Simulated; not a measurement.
# Rh4La2, r2SCAN: a self-consistent calculation at fixed positions

Program: an electronic-structure code (development build), plane waves with its own PAW datasets. The cell is a known structure type with other elements put in, at an estimated volume. It was generated, and needn't be a real material.

## Input

Lengths are in Å, energies in eV and positions fractional. Keys for the starting density, mixing and convergence are left out.

```yaml
crystal:
  lattice:
    - [0.0, 3.86534, 3.86534]
    - [3.86534, 0.0, 3.86534]
    - [3.86534, 3.86534, 0.0]
  atoms:
    - { symbol: Rh, position: [0.625, 0.625, 0.625] }
    - { symbol: Rh, position: [0.125, 0.625, 0.625] }
    - { symbol: Rh, position: [0.625, 0.625, 0.125] }
    - { symbol: Rh, position: [0.625, 0.125, 0.625] }
    - { symbol: La, position: [0.0, 0.0, 0.0] }
    - { symbol: La, position: [0.25, 0.25, 0.25] }
kpoints:
  mp_grid: { grid: [4, 4, 4], shift: [0.0, 0.0, 0.0] }
magnetization:
  spin_polarized: false
scf:
  occupations: { method: gaussian, width: 0.1205 }
  lower_state_search: "off"
hamiltonian:
  pseudopotentials: { kind: paw }
  xc: r2scan
basis:
  ecutwfc: 500
```

## Result

- Free energy: -38194.6844 eV per cell, -6365.7807 eV per atom (its zero depends on the PAW datasets)
- Energy extrapolated to zero smearing: -38194.6696 eV per cell
- Valence electrons: 90
- k-points at the start of the run: 8
- Spin: not polarised

Electrons near each atom are the smooth valence density's integral over a sphere (radii in Å: Rh 1.40, La 1.40). The spheres may overlap, only waves up to 11 Å⁻¹ are summed, and the values aren't ionic charges.

| Atom | Electrons |
|---|---|
| Rh 1 | 16.32 |
| Rh 2 | 16.32 |
| Rh 3 | 16.32 |
| Rh 4 | 16.32 |
| La 5 | 8.32 |
| La 6 | 8.32 |

Long-wave Fourier components of the smooth valence density, as its integral over the cell times exp(-iG·r), in electrons:

| h k l | d, Å | Re | Im |
|---|---|---|---|
| 0 1 0 | 4.463 | -12.7 | 12.7 |
| 1 0 0 | 4.463 | -12.7 | 12.7 |
| 0 0 1 | 4.463 | -12.7 | 12.7 |
| 1 1 1 | 4.463 | -12.7 | -12.7 |
| 1 -1 0 | 2.733 | 6.55 | 0.00 |
| 0 1 -1 | 2.733 | 6.55 | 0.00 |
| 1 0 -1 | 2.733 | 6.55 | 0.00 |
| 1 2 1 | 2.733 | 6.55 | 0.00 |
| 2 1 1 | 2.733 | 6.55 | 0.00 |
| 1 1 2 | 2.733 | 6.55 | 0.00 |
| 0 2 1 | 2.331 | 14.0 | 14.0 |
| 2 0 1 | 2.331 | 14.0 | 14.0 |
| 1 1 -1 | 2.331 | 14.0 | -14.0 |
| 1 2 0 | 2.331 | 14.0 | 14.0 |

This state isn't known to be the ground state.
